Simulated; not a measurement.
# Na2Tl2F8, r2SCAN: a self-consistent calculation at fixed positions

Program: an electronic-structure code (development build), plane waves with its own PAW datasets. The cell is a known structure type with other elements put in, at an estimated volume. It was generated, and needn't be a real material.

## Input

Lengths are in Å, energies in eV and positions fractional. Keys for the starting density, mixing and convergence are left out.

```yaml
crystal:
  lattice:
    - [3.769329, 3.45237, 0.0]
    - [3.769329, -3.45237, 0.0]
    - [0.0, 0.0, -7.488819]
  atoms:
    - { symbol: Na, position: [0.6552, 0.3448, 0.75] }
    - { symbol: Na, position: [0.3448, 0.6552, 0.25] }
    - { symbol: Tl, position: [0.1608, 0.8392, 0.75] }
    - { symbol: Tl, position: [0.8392, 0.1608, 0.25] }
    - { symbol: F, position: [0.292, 0.708, 0.9154] }
    - { symbol: F, position: [0.708, 0.292, 0.4154] }
    - { symbol: F, position: [0.708, 0.292, 0.0846] }
    - { symbol: F, position: [0.292, 0.708, 0.5846] }
    - { symbol: F, position: [0.1956, 0.1332, 0.75] }
    - { symbol: F, position: [0.8044, 0.8668, 0.25] }
    - { symbol: F, position: [0.1332, 0.1956, 0.25] }
    - { symbol: F, position: [0.8668, 0.8044, 0.75] }
kpoints:
  mp_grid: { grid: [4, 4, 3], shift: [0.5, 0.5, 0.0] }
magnetization:
  spin_polarized: false
scf:
  occupations: { method: fermi_dirac }
  lower_state_search: "off"
hamiltonian:
  pseudopotentials: { kind: paw }
  xc: r2scan
basis:
  ecutwfc: 500
```

## Result

- Free energy: -32316.4519 eV per cell, -2693.0377 eV per atom (its zero depends on the PAW datasets)
- Energy extrapolated to zero smearing: -32316.4519 eV per cell
- Valence electrons: 100
- k-points at the start of the run: 12
- Spin: not polarised

Electrons near each atom are the smooth valence density's integral over a sphere (radii in Å: Na 1.40, Tl 1.40, F 0.96). The spheres may overlap, only waves up to 11 Å⁻¹ are summed, and the values aren't ionic charges.

| Atom | Electrons |
|---|---|
| Na 1 | 8.11 |
| Na 2 | 8.11 |
| Tl 3 | 18.27 |
| Tl 4 | 18.27 |
| F 5 | 7.26 |
| F 6 | 7.26 |
| F 7 | 7.26 |
| F 8 | 7.26 |
| F 9 | 7.26 |
| F 10 | 7.26 |
| F 11 | 7.26 |
| F 12 | 7.26 |

Long-wave Fourier components of the smooth valence density, as its integral over the cell times exp(-iG·r), in electrons:

| h k l | d, Å | Re | Im |
|---|---|---|---|
| 0 1 0 | 5.092 | 8.02 | 0.00 |
| 1 0 0 | 5.092 | 8.02 | 0.00 |
| 0 1 1 | 4.211 | -17.8 | 0.00 |
| 0 1 -1 | 4.211 | 17.8 | 0.00 |
| 1 0 1 | 4.211 | 17.8 | 0.00 |
| 1 0 -1 | 4.211 | -17.8 | 0.00 |
| 1 1 0 | 3.769 | 43.8 | 0.00 |
| 0 0 2 | 3.744 | -43.3 | 0.00 |
| 1 -1 0 | 3.452 | -10.4 | 0.00 |
| 1 -1 1 | 3.135 | 28.4 | 0.00 |
| 1 -1 -1 | 3.135 | -28.4 | 0.00 |
| 0 1 2 | 3.017 | -14.1 | 0.00 |
| 0 1 -2 | 3.017 | -14.1 | 0.00 |
| 1 0 2 | 3.017 | -14.1 | 0.00 |

This state isn't known to be the ground state.
